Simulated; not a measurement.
# KLuC2, r2SCAN: a self-consistent calculation at fixed positions

Program: an electronic-structure code (development build), plane waves with its own PAW datasets. The cell is a known structure type with other elements put in, then strained and with its atoms displaced. It was generated, and needn't be a real material.

## Input

Lengths are in Å, energies in eV and positions fractional. Keys for the starting density, mixing and convergence are left out.

```yaml
crystal:
  lattice:
    - [3.545097, 0.014162, 0.001447]
    - [-1.760284, 3.090211, 0.004038]
    - [-1.765829, 1.03535, 6.527741]
  atoms:
    - { symbol: K, position: [0.002865, 0.077353, 0.006839] }
    - { symbol: Lu, position: [0.529655, 0.518703, 0.490643] }
    - { symbol: C, position: [0.204759, 0.7081, 0.705141] }
    - { symbol: C, position: [0.82413, 0.316804, 0.303041] }
kpoints:
  mp_grid: { grid: [6, 6, 3], shift: [0.0, 0.5, 0.0] }
magnetization:
  spin_polarized: false
scf:
  occupations: { method: fermi_dirac, width: 0.0204 }
  lower_state_search: "off"
hamiltonian:
  pseudopotentials: { kind: paw }
  xc: r2scan
basis:
  ecutwfc: 500
```

## Result

- Free energy: -16784.4586 eV per cell, -4196.1146 eV per atom (its zero depends on the PAW datasets)
- Energy extrapolated to zero smearing: -16784.4564 eV per cell
- Valence electrons: 42
- k-points at the start of the run: 54
- Spin: not polarised

Electrons near each atom are the smooth valence density's integral over a sphere (radii in Å: K 1.40, Lu 1.40, C 1.06). The spheres may overlap, only waves up to 11 Å⁻¹ are summed, and the values aren't ionic charges.

| Atom | Electrons |
|---|---|
| K 1 | 7.96 |
| Lu 2 | 23.11 |
| C 3 | 3.37 |
| C 4 | 3.47 |

Long-wave Fourier components of the smooth valence density, as its integral over the cell times exp(-iG·r), in electrons:

| h k l | d, Å | Re | Im |
|---|---|---|---|
| 0 0 1 | 6.527 | -17.2 | -1.63 |
| 0 0 2 | 3.263 | 19.0 | 1.91 |
| 0 1 0 | 3.058 | -14.4 | -0.25 |
| 1 0 0 | 3.051 | -10.1 | 3.01 |
| 1 -1 -1 | 3.030 | -11.3 | 4.69 |
| 0 1 1 | 2.956 | 17.7 | -3.12 |
| 1 0 -1 | 2.943 | 16.9 | -3.71 |
| 1 -1 0 | 2.925 | 16.8 | 1.12 |
| 1 0 1 | 2.614 | 23.0 | -2.64 |
| 0 1 -1 | 2.614 | 23.4 | -4.85 |
| 1 -1 -2 | 2.600 | 22.3 | -0.45 |
| 0 1 2 | 2.433 | -8.77 | -2.52 |
| 1 0 -2 | 2.422 | -9.40 | 4.68 |
| 1 -1 1 | 2.413 | -10.1 | 1.77 |

This state isn't known to be the ground state.
